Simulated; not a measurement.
# MnSe, PBEsol +U: a self-consistent calculation at fixed positions

Program: an electronic-structure code (development build), plane waves with its own PAW datasets. The cell is a known structure type with other elements put in, at an estimated volume. It was generated, and needn't be a real material.

## Input

Lengths are in Å, energies in eV and positions fractional. Keys for the starting density, mixing and convergence are left out.

```yaml
crystal:
  lattice:
    - [0.0, 2.917303, 2.917303]
    - [2.917303, 0.0, 2.917303]
    - [2.917303, 2.917303, 0.0]
  atoms:
    - { symbol: Mn, position: [0.0, 0.0, 0.0] }
    - { symbol: Se, position: [0.25, 0.25, 0.25] }
kpoints:
  mp_grid: { grid: [5, 5, 5], shift: [0.0, 0.0, 0.0] }
magnetization:
  spin_polarized: false
scf:
  occupations: { method: fermi_dirac }
  lower_state_search: "off"
hamiltonian:
  pseudopotentials: { kind: paw }
  xc: pbesol
  hubbard:
    projectors: all-electron-ortho-atomic
    sites: [{ species: Mn, l: d, u: 5.48, j: 0.9 }]
basis:
  ecutwfc: 420
```

## Result

- Free energy: -9287.7979 eV per cell, -4643.8990 eV per atom (its zero depends on the PAW datasets)
- Energy extrapolated to zero smearing: -9287.7686 eV per cell
- Valence electrons: 31
- k-points at the start of the run: 10
- Spin: not polarised

Electrons near each atom are the smooth valence density's integral over a sphere (radii in Å: Mn 1.40, Se 1.40). The spheres may overlap, only waves up to 11 Å⁻¹ are summed, and the values aren't ionic charges.

| Atom | Electrons |
|---|---|
| Mn 1 | 14.20 |
| Se 2 | 15.10 |

Eigenvalues of the Hubbard occupation matrices (for one spin):

- Mn 1 3d: 0.31 0.31 0.31 0.98 0.98

Long-wave Fourier components of the smooth valence density, as its integral over the cell times exp(-iG·r), in electrons:

| h k l | d, Å | Re | Im |
|---|---|---|---|
| 0 0 1 | 3.369 | 11.0 | -11.7 |
| 0 1 0 | 3.369 | 11.0 | -11.7 |
| 1 0 0 | 3.369 | 11.0 | -11.7 |
| 1 1 1 | 3.369 | 11.0 | 11.7 |
| 0 1 1 | 2.917 | -0.47 | 0.00 |
| 1 0 1 | 2.917 | -0.47 | 0.00 |
| 1 1 0 | 2.917 | -0.47 | 0.00 |
| 0 1 -1 | 2.063 | 15.8 | 0.00 |
| 1 0 -1 | 2.063 | 15.8 | 0.00 |
| 1 1 2 | 2.063 | 15.8 | 0.00 |
| 1 -1 0 | 2.063 | 15.8 | 0.00 |
| 1 2 1 | 2.063 | 15.8 | 0.00 |
| 2 1 1 | 2.063 | 15.8 | 0.00 |
| 0 1 2 | 1.759 | 6.53 | 6.72 |

A later search on this cell and these settings reached a lower state, so the state above isn't the ground state.
